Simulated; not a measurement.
# Dy2Si4Co2, PBE: a self-consistent calculation at fixed positions

Program: an electronic-structure code (development build), plane waves with its own PAW datasets. The cell is a known structure type with other elements put in, at an estimated volume. It was generated, and needn't be a real material.

## Input

Lengths are in Å, energies in eV and positions fractional. Keys for the starting density, mixing and convergence are left out.

```yaml
crystal:
  lattice:
    - [3.922381, 0.0, 0.0]
    - [1.961191, -8.006366, 0.0]
    - [0.0, 0.0, -3.884474]
  atoms:
    - { symbol: Dy, position: [0.108, 0.784, 0.75] }
    - { symbol: Dy, position: [0.892, 0.216, 0.25] }
    - { symbol: Si, position: [0.2534, 0.4932, 0.25] }
    - { symbol: Si, position: [0.7466, 0.5068, 0.75] }
    - { symbol: Si, position: [0.4581, 0.0838, 0.75] }
    - { symbol: Si, position: [0.5419, 0.9162, 0.25] }
    - { symbol: Co, position: [0.6801, 0.6398, 0.25] }
    - { symbol: Co, position: [0.3199, 0.3602, 0.75] }
kpoints:
  mp_grid: { grid: [5, 3, 5], shift: [0.5, 0.0, 0.0] }
magnetization:
  spin_polarized: false
scf:
  occupations: { method: fermi_dirac, width: 0.0193 }
  lower_state_search: "off"
hamiltonian:
  pseudopotentials: { kind: paw }
  xc: pbe
basis:
  ecutwfc: 420
```

## Result

- Free energy: -34003.7960 eV per cell, -4250.4745 eV per atom (its zero depends on the PAW datasets)
- Energy extrapolated to zero smearing: -34003.7422 eV per cell
- Valence electrons: 90
- k-points at the start of the run: 24
- Spin: not polarised

Electrons near each atom are the smooth valence density's integral over a sphere (radii in Å: Dy 1.40, Si 1.40, Co 1.39). The spheres may overlap, only waves up to 11 Å⁻¹ are summed, and the values aren't ionic charges.

| Atom | Electrons |
|---|---|
| Dy 1 | 18.00 |
| Dy 2 | 18.00 |
| Si 3 | 3.97 |
| Si 4 | 3.97 |
| Si 5 | 3.69 |
| Si 6 | 3.69 |
| Co 7 | 17.48 |
| Co 8 | 17.48 |

Long-wave Fourier components of the smooth valence density, as its integral over the cell times exp(-iG·r), in electrons:

| h k l | d, Å | Re | Im |
|---|---|---|---|
| 0 1 0 | 8.006 | -13.8 | 0.00 |
| 0 2 0 | 4.003 | -26.9 | 0.00 |
| 1 0 0 | 3.810 | 7.30 | 0.00 |
| 1 1 0 | 3.810 | 7.30 | 0.00 |
| 0 1 1 | 3.495 | -4.91 | 0.00 |
| 0 1 -1 | 3.495 | 4.91 | 0.00 |
| 1 2 0 | 3.161 | 11.8 | 0.00 |
| 1 -1 0 | 3.161 | 11.8 | 0.00 |
| 0 2 1 | 2.788 | -32.1 | 0.00 |
| 0 2 -1 | 2.788 | 32.1 | 0.00 |
| 1 0 1 | 2.720 | 35.2 | 0.00 |
| 1 0 -1 | 2.720 | -35.2 | 0.00 |
| 1 1 1 | 2.720 | -35.2 | 0.00 |
| 1 1 -1 | 2.720 | 35.2 | 0.00 |

This state isn't known to be the ground state.
